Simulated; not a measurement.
# Dy4InGe4Ru2, r2SCAN: a self-consistent calculation at fixed positions

Program: an electronic-structure code (development build), plane waves with its own PAW datasets. The cell is a known structure type with other elements put in, then strained and with its atoms displaced. It was generated, and needn't be a real material.

## Input

Lengths are in Å, energies in eV and positions fractional. Keys for the starting density, mixing and convergence are left out.

```yaml
crystal:
  lattice:
    - [0.139131, 4.316123, 0.060686]
    - [7.498412, -1.904011, -0.001418]
    - [2.171354, -0.021891, -6.5957]
  atoms:
    - { symbol: Dy, position: [0.40477, 0.82123, 0.384119] }
    - { symbol: Dy, position: [0.566154, 0.173029, 0.619193] }
    - { symbol: Dy, position: [0.336323, 0.6917, 0.946261] }
    - { symbol: Dy, position: [0.640765, 0.285173, 0.052664] }
    - { symbol: In, position: [0.02304, 0.000493, 0.020879] }
    - { symbol: Ge, position: [0.220261, 0.395747, 0.740116] }
    - { symbol: Ge, position: [0.803641, 0.603356, 0.263105] }
    - { symbol: Ge, position: [0.082777, 0.128371, 0.339886] }
    - { symbol: Ge, position: [0.915339, 0.891668, 0.663986] }
    - { symbol: Ru, position: [0.222594, 0.442486, 0.379604] }
    - { symbol: Ru, position: [0.809312, 0.585408, 0.659946] }
kpoints:
  mp_grid: { grid: [4, 3, 3], shift: [0.0, 0.5, 0.0] }
magnetization:
  spin_polarized: false
scf:
  occupations: { method: fermi_dirac }
  lower_state_search: standard
hamiltonian:
  pseudopotentials: { kind: paw }
  xc: r2scan
basis:
  ecutwfc: 500
```

## Result

- Free energy: -77065.9151 eV per cell, -7005.9923 eV per atom (its zero depends on the PAW datasets)
- Energy extrapolated to zero smearing: -77065.3240 eV per cell
- Valence electrons: 181
- k-points at the start of the run: 19
- Spin: not polarised

Electrons near each atom are the smooth valence density's integral over a sphere (radii in Å: Dy 1.40, In 1.40, Ge 1.40, Ru 1.40). The spheres may overlap, only waves up to 11 Å⁻¹ are summed, and the values aren't ionic charges.

| Atom | Electrons |
|---|---|
| Dy 1 | 17.96 |
| Dy 2 | 17.96 |
| Dy 3 | 17.89 |
| Dy 4 | 17.93 |
| In 5 | 11.65 |
| Ge 6 | 13.34 |
| Ge 7 | 13.23 |
| Ge 8 | 13.33 |
| Ge 9 | 13.41 |
| Ru 10 | 15.39 |
| Ru 11 | 15.31 |

Long-wave Fourier components of the smooth valence density, as its integral over the cell times exp(-iG·r), in electrons:

| h k l | d, Å | Re | Im |
|---|---|---|---|
| 0 1 0 | 7.184 | -10.3 | 0.54 |
| 0 0 1 | 6.602 | -14.8 | 1.36 |
| 0 1 1 | 5.847 | -1.00 | -2.67 |
| 0 1 -1 | 4.249 | -3.65 | 0.97 |
| 1 0 0 | 4.210 | -2.73 | -6.13 |
| 1 -1 0 | 4.048 | 0.51 | -2.39 |
| 0 2 1 | 3.668 | -15.9 | -1.72 |
| 1 0 1 | 3.656 | -9.27 | 0.77 |
| 1 -1 -1 | 3.640 | -9.19 | -4.30 |
| 0 2 0 | 3.592 | -10.4 | -6.76 |
| 1 0 -1 | 3.452 | 4.28 | 2.72 |
| 0 1 2 | 3.430 | -5.12 | -9.07 |
| 1 1 0 | 3.323 | 10.7 | 6.06 |
| 0 0 2 | 3.301 | -1.82 | -0.40 |

This state isn't known to be the ground state.
